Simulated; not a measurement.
# Lu2Cu2Si2, a composed functional: a self-consistent calculation at fixed positions

Program: an electronic-structure code (development build), plane waves with its own PAW datasets. The cell is a known structure type with other elements put in, at an estimated volume. It was generated, and needn't be a real material.

## Input

Lengths are in Å, energies in eV and positions fractional. Keys for the starting density, mixing and convergence are left out.

```yaml
crystal:
  lattice:
    - [4.122849, 0.0, 0.0]
    - [-2.061425, 3.570495, 0.0]
    - [0.0, 0.0, 7.660077]
  atoms:
    - { symbol: Lu, position: [0.0, 0.0, 0.0] }
    - { symbol: Lu, position: [0.0, 0.0, 0.5] }
    - { symbol: Cu, position: [0.3333, 0.6667, 0.25], spin: 1.0 }
    - { symbol: Cu, position: [0.6666, 0.3333, 0.75], spin: -1.0 }
    - { symbol: Si, position: [0.3333, 0.6667, 0.75] }
    - { symbol: Si, position: [0.6666, 0.3333, 0.25] }
kpoints:
  mp_grid: { grid: [3, 3, 1], shift: [0, 0, 0] }
magnetization:
  spin_polarized: true
scf:
  occupations: { method: fermi_dirac }
hamiltonian:
  pseudopotentials: { kind: paw }
  xc: { exchange: pbe, correlation: pbe, exx: { coeff: 0.092 } }
basis:
  ecutwfc: 420
```

## Result

The hybrid ran on the mesh above. Its free energy and density were then corrected to a 5×5×3 mesh, by adding the change that a PBE run showed between the two meshes.

- Free energy: -43988.4586 eV per cell, -7331.4098 eV per atom (its zero depends on the PAW datasets)
- Valence electrons: 96
- k-points at the start of the run: 5
- Spin: collinear
- Total spin moment of the cell: about -0.6 μB

Electrons near each atom are the smooth valence density's integral over a sphere (radii in Å: Lu 1.40, Cu 1.40, Si 1.40). The spheres may overlap, only waves up to 11 Å⁻¹ are summed, and the values aren't ionic charges. The spin moments are the program's own, from other spheres that don't overlap.

| Atom | Electrons | Spin moment, μB |
|---|---|---|
| Lu 1 | 22.79 | -0.10 |
| Lu 2 | 22.79 | -0.10 |
| Cu 3 | 18.80 | -0.06 |
| Cu 4 | 18.80 | -0.06 |
| Si 5 | 3.44 | 0.00 |
| Si 6 | 3.44 | 0.00 |

Long-wave Fourier components of the smooth valence density, as its integral over the cell times exp(-iG·r), in electrons:

| h k l | d, Å | Re | Im |
|---|---|---|---|
| 0 0 2 | 3.830 | 2.95 | 0.00 |
| 0 1 0 | 3.571 | 20.2 | 0.00 |
| 1 -1 0 | 3.571 | 20.2 | -0.01 |
| 1 0 0 | 3.571 | 20.2 | -0.01 |
| 0 1 1 | 3.236 | 23.8 | 0.00 |
| 0 1 -1 | 3.236 | -23.8 | 0.00 |
| 1 -1 1 | 3.236 | 23.7 | 0.01 |
| 1 -1 -1 | 3.236 | -23.7 | -0.01 |
| 1 0 1 | 3.236 | -23.7 | -0.01 |
| 1 0 -1 | 3.236 | 23.7 | 0.01 |
| 0 1 2 | 2.612 | 45.6 | 0.00 |
| 0 1 -2 | 2.612 | 45.6 | 0.00 |
| 1 -1 2 | 2.612 | 45.6 | 0.00 |
| 1 -1 -2 | 2.612 | 45.6 | 0.00 |

This state isn't known to be the ground state.
